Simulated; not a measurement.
# BCl6Cs2, PBEsol: a self-consistent calculation at fixed positions

Program: an electronic-structure code (development build), plane waves with its own PAW datasets. The cell is a known structure type with other elements put in, then strained and with its atoms displaced. It was generated, and needn't be a real material.

## Input

Lengths are in Å, energies in eV and positions fractional. Keys for the starting density, mixing and convergence are left out.

```yaml
crystal:
  lattice:
    - [-0.045933, 5.004653, 5.164063]
    - [4.899264, -0.081251, 5.199381]
    - [4.790894, 4.931601, 0.027118]
  atoms:
    - { symbol: B, position: [0.001926, 0.986479, 0.998322] }
    - { symbol: Cl, position: [0.779882, 0.271301, 0.213501] }
    - { symbol: Cl, position: [0.245367, 0.762071, 0.235546] }
    - { symbol: Cl, position: [0.222388, 0.740563, 0.776447] }
    - { symbol: Cl, position: [0.764264, 0.223167, 0.760561] }
    - { symbol: Cl, position: [0.211954, 0.258594, 0.802412] }
    - { symbol: Cl, position: [0.73642, 0.784098, 0.226308] }
    - { symbol: Cs, position: [0.24636, 0.254928, 0.280521] }
    - { symbol: Cs, position: [0.715702, 0.774871, 0.762171] }
kpoints:
  mp_grid: { grid: [3, 3, 3], shift: [0.5, 0.5, 0.5] }
magnetization:
  spin_polarized: false
scf:
  occupations: { method: fermi_dirac, width: 0.0884 }
  lower_state_search: "off"
hamiltonian:
  pseudopotentials: { kind: paw }
  xc: pbesol
total_charge: 1
basis:
  ecutwfc: 420
```

## Result

- Free energy: -17698.0320 eV per cell, -1966.4480 eV per atom (its zero depends on the PAW datasets)
- Energy extrapolated to zero smearing: -17697.8698 eV per cell
- Valence electrons: 62
- k-points at the start of the run: 14
- Spin: not polarised

Electrons near each atom are the smooth valence density's integral over a sphere (radii in Å: B 1.15, Cl 1.28, Cs 1.40). The spheres may overlap, only waves up to 11 Å⁻¹ are summed, and the values aren't ionic charges.

| Atom | Electrons |
|---|---|
| B 1 | 1.88 |
| Cl 2 | 5.94 |
| Cl 3 | 5.98 |
| Cl 4 | 5.99 |
| Cl 5 | 5.98 |
| Cl 6 | 5.96 |
| Cl 7 | 5.99 |
| Cs 8 | 6.67 |
| Cs 9 | 6.67 |

Long-wave Fourier components of the smooth valence density, as its integral over the cell times exp(-iG·r), in electrons:

| h k l | d, Å | Re | Im |
|---|---|---|---|
| 0 1 0 | 5.874 | 4.24 | 0.14 |
| 1 0 0 | 5.820 | 4.62 | -0.06 |
| 1 1 1 | 5.744 | 1.65 | 0.16 |
| 0 0 1 | 5.702 | 7.33 | -0.05 |
| 1 1 0 | 5.168 | 0.74 | -0.76 |
| 1 0 1 | 5.007 | 1.13 | 1.40 |
| 0 1 1 | 4.866 | 1.15 | 1.10 |
| 0 1 -1 | 3.598 | 1.10 | -0.04 |
| 2 1 1 | 3.594 | 0.54 | -0.82 |
| 1 2 1 | 3.565 | 0.96 | 1.34 |
| 1 -1 0 | 3.545 | 0.47 | 4.36 |
| 1 0 -1 | 3.521 | 1.83 | -0.10 |
| 1 1 2 | 3.436 | 0.02 | -3.32 |
| 1 2 0 | 3.111 | -2.09 | 0.66 |

This state isn't known to be the ground state.
